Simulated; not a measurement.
# O4Cu2Sr2, r2SCAN: a self-consistent calculation at fixed positions

Program: an electronic-structure code (development build), plane waves with its own PAW datasets. The cell matches entry 1525982 of the Crystallography Open Database, at 0.971 times its volume per atom.

## Input

Lengths are in Å, energies in eV and positions fractional. Keys for the starting density, mixing and convergence are left out.

```yaml
crystal:
  lattice:
    - [1.76826368, 8.07847005, 0.0]
    - [1.76826368, -8.07847005, 0.0]
    - [0.0, 0.0, -3.84542897]
  atoms:
    - { symbol: O, position: [0.942, 0.058, 0.75] }
    - { symbol: O, position: [0.058, 0.942, 0.25] }
    - { symbol: O, position: [0.181, 0.819, 0.75] }
    - { symbol: O, position: [0.819, 0.181, 0.25] }
    - { symbol: Cu, position: [0.062, 0.938, 0.75], spin: 1.0 }
    - { symbol: Cu, position: [0.938, 0.062, 0.25], spin: 1.0 }
    - { symbol: Sr, position: [0.32, 0.68, 0.75] }
    - { symbol: Sr, position: [0.68, 0.32, 0.25] }
kpoints:
  mp_grid: { grid: [5, 5, 5], shift: [0.0, 0.0, 0.5] }
magnetization:
  spin_polarized: true
scf:
  occupations: { method: fermi_dirac, width: 0.0769 }
hamiltonian:
  pseudopotentials: { kind: paw }
  xc: r2scan
basis:
  ecutwfc: 500
```

## Result

- Free energy: -22651.4255 eV per cell, -2831.4282 eV per atom (its zero depends on the PAW datasets)
- Energy extrapolated to zero smearing: -22651.4112 eV per cell
- Valence electrons: 82
- k-points at the start of the run: 27
- Spin: collinear
- Total spin moment of the cell: about 0.4 μB

Electrons near each atom are the smooth valence density's integral over a sphere (radii in Å: O 0.95, Cu 1.40, Sr 1.40). The spheres may overlap, only waves up to 11 Å⁻¹ are summed, and the values aren't ionic charges. The spin moments are the program's own, from other spheres that don't overlap.

| Atom | Electrons | Spin moment, μB |
|---|---|---|
| O 1 | 5.70 | 0.05 |
| O 2 | 5.70 | 0.05 |
| O 3 | 5.73 | 0.01 |
| O 4 | 5.73 | 0.01 |
| Cu 5 | 19.22 | 0.14 |
| Cu 6 | 19.22 | 0.14 |
| Sr 7 | 8.23 | 0.00 |
| Sr 8 | 8.23 | 0.00 |

Long-wave Fourier components of the smooth valence density, as its integral over the cell times exp(-iG·r), in electrons:

| h k l | d, Å | Re | Im |
|---|---|---|---|
| 1 -1 0 | 8.079 | 15.9 | 0.00 |
| 2 -2 0 | 4.039 | -2.48 | 0.00 |
| 1 -1 1 | 3.472 | 14.1 | 0.00 |
| 1 -1 -1 | 3.472 | -14.1 | 0.00 |
| 0 1 0 | 3.455 | 36.9 | 0.00 |
| 1 0 0 | 3.455 | 36.9 | 0.00 |
| 1 -2 0 | 2.956 | 15.4 | 0.00 |
| 2 -1 0 | 2.956 | 15.4 | 0.00 |
| 2 -2 1 | 2.785 | 19.2 | 0.00 |
| 2 -2 -1 | 2.785 | -19.2 | 0.00 |
| 3 -3 0 | 2.693 | -9.55 | 0.00 |
| 0 1 1 | 2.570 | -21.7 | 0.00 |
| 0 1 -1 | 2.570 | 21.7 | 0.00 |
| 1 0 1 | 2.570 | 21.7 | 0.00 |

This state isn't known to be the ground state.
